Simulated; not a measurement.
# SbSmNi, r2SCAN +U: a self-consistent calculation at fixed positions

Program: an electronic-structure code (development build), plane waves with its own PAW datasets. The cell is a known structure type with other elements put in, at an estimated volume. It was generated, and needn't be a real material.

## Input

Lengths are in Å, energies in eV and positions fractional. Keys for the starting density, mixing and convergence are left out.

```yaml
crystal:
  lattice:
    - [0.0, 3.1734912, 3.1734912]
    - [3.1734912, 0.0, 3.1734912]
    - [3.1734912, 3.1734912, 0.0]
  atoms:
    - { symbol: Sb, position: [0.0, 0.0, 0.0] }
    - { symbol: Sm, position: [0.5, 0.5, 0.5] }
    - { symbol: Ni, position: [0.25, 0.25, 0.25] }
kpoints:
  mp_grid: { grid: [5, 5, 5], shift: [0.0, 0.0, 0.0] }
magnetization:
  spin_polarized: true
scf:
  occupations: { method: fermi_dirac, width: 0.0365 }
hamiltonian:
  pseudopotentials: { kind: paw }
  xc: r2scan
  hubbard:
    projectors: all-electron-ortho-atomic
    sites:
      - { species: Ni, l: d, u: 4.19, j: 0.87 }
      - { species: Sm, l: f, u: 5.3, j: 0.79 }
basis:
  ecutwfc: 500
```

## Result

- Free energy: -20603.2125 eV per cell, -6867.7375 eV per atom (its zero depends on the PAW datasets)
- Energy extrapolated to zero smearing: -20603.2120 eV per cell
- Valence electrons: 49
- k-points at the start of the run: 63 (the crystal's symmetry wasn't imposed)
- Spin: collinear
- Total spin moment of the cell: about 5.0 μB

Electrons near each atom are the smooth valence density's integral over a sphere (radii in Å: Sb 1.40, Sm 1.40, Ni 1.38). The spheres may overlap, only waves up to 11 Å⁻¹ are summed, and the values aren't ionic charges. The spin moments are the program's own, from other spheres that don't overlap.

| Atom | Electrons | Spin moment, μB |
|---|---|---|
| Sb 1 | 13.31 | -0.05 |
| Sm 2 | 13.72 | 5.04 |
| Ni 3 | 17.90 | -0.14 |

Long-wave Fourier components of the smooth valence density, as the integral over the cell of the density times exp(-iG·r), in electrons:

| h k l | d, Å | Re | Im |
|---|---|---|---|
| 0 0 1 | 3.664 | 0.15 | -15.0 |
| 0 1 0 | 3.664 | 0.15 | -15.0 |
| 1 0 0 | 3.664 | 0.15 | -15.0 |
| 1 1 1 | 3.664 | 0.15 | 15.0 |
| 0 1 1 | 3.174 | 4.26 | 0.00 |
| 1 0 1 | 3.174 | 4.26 | 0.00 |
| 1 1 0 | 3.174 | 4.26 | 0.00 |
| 1 -1 0 | 2.244 | 24.2 | 0.00 |
| 0 1 -1 | 2.244 | 24.2 | 0.00 |
| 1 0 -1 | 2.244 | 24.2 | 0.00 |
| 1 1 2 | 2.244 | 24.2 | 0.00 |
| 1 2 1 | 2.244 | 24.2 | 0.00 |
| 2 1 1 | 2.244 | 24.2 | 0.00 |
| 1 -1 1 | 1.914 | 0.87 | -10.1 |

This state isn't known to be the ground state. An open f shell has many self-consistent states, and a run often ends in a higher one.
